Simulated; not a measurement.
# Sr2I4, PBE: a self-consistent calculation at fixed positions

Program: an electronic-structure code (development build), plane waves with its own PAW datasets. The cell is a known structure type with other elements put in, then strained and with its atoms displaced. It was generated, and needn't be a real material.

## Input

Lengths are in Å, energies in eV and positions fractional. Keys for the starting density, mixing and convergence are left out.

```yaml
crystal:
  lattice:
    - [4.762374, -0.062165, -0.045161]
    - [-0.062165, 4.77527, 0.037559]
    - [-0.087304, 0.072608, 9.382535]
  atoms:
    - { symbol: Sr, position: [0.992405, 0.525928, 0.199356] }
    - { symbol: Sr, position: [0.502739, 0.99531, 0.830042] }
    - { symbol: I, position: [0.989697, 0.047263, 0.009453] }
    - { symbol: I, position: [0.450198, 0.440887, 0.968008] }
    - { symbol: I, position: [0.013404, 0.497482, 0.724319] }
    - { symbol: I, position: [0.473957, 0.022017, 0.304522] }
kpoints:
  mp_grid: { grid: [4, 4, 2], shift: [0.0, 0.0, 0.5] }
magnetization:
  spin_polarized: false
scf:
  occupations: { method: fermi_dirac }
  lower_state_search: "off"
hamiltonian:
  pseudopotentials: { kind: paw }
  xc: pbe
basis:
  ecutwfc: 420
```

## Result

- Free energy: -37143.9062 eV per cell, -6190.6510 eV per atom (its zero depends on the PAW datasets)
- Energy extrapolated to zero smearing: -37143.9062 eV per cell
- Valence electrons: 88
- k-points at the start of the run: 16
- Spin: not polarised

Electrons near each atom are the smooth valence density's integral over a sphere (radii in Å: Sr 1.40, I 1.40). The spheres may overlap, only waves up to 11 Å⁻¹ are summed, and the values aren't ionic charges.

| Atom | Electrons |
|---|---|
| Sr 1 | 8.08 |
| Sr 2 | 8.36 |
| I 3 | 15.43 |
| I 4 | 15.50 |
| I 5 | 15.19 |
| I 6 | 15.14 |

Long-wave Fourier components of the smooth valence density, as its integral over the cell times exp(-iG·r), in electrons:

| h k l | d, Å | Re | Im |
|---|---|---|---|
| 0 0 1 | 9.380 | 30.8 | 2.36 |
| 0 1 0 | 4.774 | 0.34 | -9.62 |
| 1 0 0 | 4.761 | 0.69 | -6.18 |
| 0 0 2 | 4.690 | -6.42 | 9.60 |
| 0 1 1 | 4.281 | -0.52 | -23.7 |
| 1 0 -1 | 4.277 | 1.80 | -11.8 |
| 0 1 -1 | 4.229 | -0.58 | 9.13 |
| 1 0 1 | 4.214 | 2.00 | 7.84 |
| 1 -1 0 | 3.415 | -10.6 | 0.23 |
| 1 0 -2 | 3.372 | -4.50 | 23.4 |
| 0 1 2 | 3.371 | 6.88 | 6.55 |
| 1 1 0 | 3.328 | -12.9 | 5.45 |
| 0 1 -2 | 3.320 | 1.86 | -19.0 |
| 1 0 2 | 3.311 | 0.20 | -23.7 |

This state isn't known to be the ground state.
